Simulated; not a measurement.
# O6NbLaBa2, a composed functional: a self-consistent calculation at fixed positions

Program: an electronic-structure code (development build), plane waves with its own PAW datasets. The cell matches entry 1528503 of the Crystallography Open Database, at 1.014 times its volume per atom.

## Input

Lengths are in Å, energies in eV and positions fractional. Keys for the starting density, mixing and convergence are left out.

```yaml
crystal:
  lattice:
    - [-3.11257571, 3.05962404, 4.32164386]
    - [3.0600761, -3.05962404, 4.32164386]
    - [3.11257571, 3.05962404, -4.32164386]
  atoms:
    - { symbol: O, position: [0.28, 0.862, 0.582] }
    - { symbol: O, position: [0.72, 0.138, 0.418] }
    - { symbol: Nb, position: [0.5, 0.0, 0.5] }
    - { symbol: La, position: [0.0, 0.5, 0.5] }
    - { symbol: Ba, position: [0.7516, 0.7469, 0.9953] }
    - { symbol: Ba, position: [0.2484, 0.2531, 0.0047] }
    - { symbol: O, position: [0.271, 0.234, 0.463] }
    - { symbol: O, position: [0.229, 0.766, 0.037] }
    - { symbol: O, position: [0.729, 0.766, 0.537] }
    - { symbol: O, position: [0.771, 0.234, 0.963] }
kpoints:
  mp_grid: { grid: [4, 4, 4], shift: [0.0, 0.0, 0.0] }
magnetization:
  spin_polarized: false
scf:
  occupations: { method: fermi_dirac }
  lower_state_search: "off"
hamiltonian:
  pseudopotentials: { kind: paw }
  xc: { exchange: r2scan, correlation: pbe }
basis:
  ecutwfc: 500
```

## Result

- Free energy: -26183.3953 eV per cell, -2618.3395 eV per atom (its zero depends on the PAW datasets)
- Energy extrapolated to zero smearing: -26183.3953 eV per cell
- Valence electrons: 80
- k-points at the start of the run: 24
- Spin: not polarised

Electrons near each atom are the smooth valence density's integral over a sphere (radii in Å: O 0.95, Nb 1.40, La 1.40, Ba 1.40). The spheres may overlap, only waves up to 11 Å⁻¹ are summed, and the values aren't ionic charges.

| Atom | Electrons |
|---|---|
| O 1 | 5.76 |
| O 2 | 5.76 |
| Nb 3 | 11.85 |
| La 4 | 8.34 |
| Ba 5 | 7.34 |
| Ba 6 | 7.34 |
| O 7 | 5.75 |
| O 8 | 5.75 |
| O 9 | 5.75 |
| O 10 | 5.75 |

Long-wave Fourier components of the smooth valence density, as its integral over the cell times exp(-iG·r), in electrons:

| h k l | d, Å | Re | Im |
|---|---|---|---|
| 1 0 -1 | 5.038 | 7.32 | 0.00 |
| 0 1 0 | 5.009 | 11.7 | 0.00 |
| 0 1 -1 | 4.994 | -4.35 | 0.00 |
| 1 0 0 | 4.994 | -4.35 | 0.00 |
| 0 0 1 | 4.346 | -13.5 | 0.00 |
| 1 -1 0 | 4.346 | -13.5 | 0.00 |
| 1 1 -1 | 4.322 | 14.9 | 0.00 |
| 1 -1 -1 | 3.086 | 6.19 | 0.00 |
| 1 1 -2 | 3.071 | -8.82 | 0.00 |
| 2 0 -1 | 3.071 | -8.82 | 0.00 |
| 1 -1 1 | 3.060 | 8.64 | 0.00 |
| 0 2 -1 | 3.058 | -12.1 | 0.00 |
| 1 1 0 | 3.058 | -12.1 | 0.00 |
| 1 0 -2 | 2.630 | 4.16 | 0.00 |

This state isn't known to be the ground state.
